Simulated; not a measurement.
# BaAlBH, r2SCAN: a self-consistent calculation at fixed positions

Program: an electronic-structure code (development build), plane waves with its own PAW datasets. The cell is a known structure type with other elements put in, at an estimated volume. It was generated, and needn't be a real material.

## Input

Lengths are in Å, energies in eV and positions fractional. Keys for the starting density, mixing and convergence are left out.

```yaml
crystal:
  lattice:
    - [2.080857, 3.604148, 0.0]
    - [-2.080857, 3.604148, 0.0]
    - [0.0, 0.0, 4.996214]
  atoms:
    - { symbol: Ba, position: [0.0, 0.0, 0.0] }
    - { symbol: Al, position: [0.66667, 0.66666, 0.5395] }
    - { symbol: B, position: [0.33333, 0.33334, 0.4551] }
    - { symbol: H, position: [0.66667, 0.66666, 0.8703] }
kpoints:
  mp_grid: { grid: [5, 5, 4], shift: [0.0, 0.0, 0.5] }
magnetization:
  spin_polarized: false
scf:
  occupations: { method: fermi_dirac, width: 0.0863 }
  lower_state_search: "off"
hamiltonian:
  pseudopotentials: { kind: paw }
  xc: r2scan
basis:
  ecutwfc: 500
```

## Result

- Free energy: -6677.0733 eV per cell, -1669.2683 eV per atom (its zero depends on the PAW datasets)
- Energy extrapolated to zero smearing: -6677.0154 eV per cell
- Valence electrons: 17
- k-points at the start of the run: 14
- Spin: not polarised

Electrons near each atom are the smooth valence density's integral over a sphere (radii in Å: Ba 1.40, Al 1.40, B 1.15, H 0.66). The spheres may overlap, only waves up to 11 Å⁻¹ are summed, and the values aren't ionic charges.

| Atom | Electrons |
|---|---|
| Ba 1 | 7.42 |
| Al 2 | 2.14 |
| B 3 | 2.36 |
| H 4 | 0.74 |

Long-wave Fourier components of the smooth valence density, as its integral over the cell times exp(-iG·r), in electrons:

| h k l | d, Å | Re | Im |
|---|---|---|---|
| 0 0 1 | 4.996 | 3.15 | 0.39 |
| 1 1 0 | 3.604 | 2.82 | 0.06 |
| 0 1 0 | 3.604 | 2.82 | -0.06 |
| 1 0 0 | 3.604 | 2.82 | -0.06 |
| 1 1 1 | 2.923 | 4.71 | -1.33 |
| 1 1 -1 | 2.923 | 2.92 | -1.02 |
| 0 1 1 | 2.923 | 2.92 | 1.02 |
| 0 1 -1 | 2.923 | 4.71 | 1.33 |
| 1 0 1 | 2.923 | 2.92 | 1.02 |
| 1 0 -1 | 2.923 | 4.71 | 1.33 |
| 0 0 2 | 2.498 | 3.05 | 1.16 |
| 1 2 0 | 2.081 | 1.98 | 0.00 |
| 1 -1 0 | 2.081 | 1.98 | 0.00 |
| 2 1 0 | 2.081 | 1.98 | 0.00 |

This state isn't known to be the ground state.
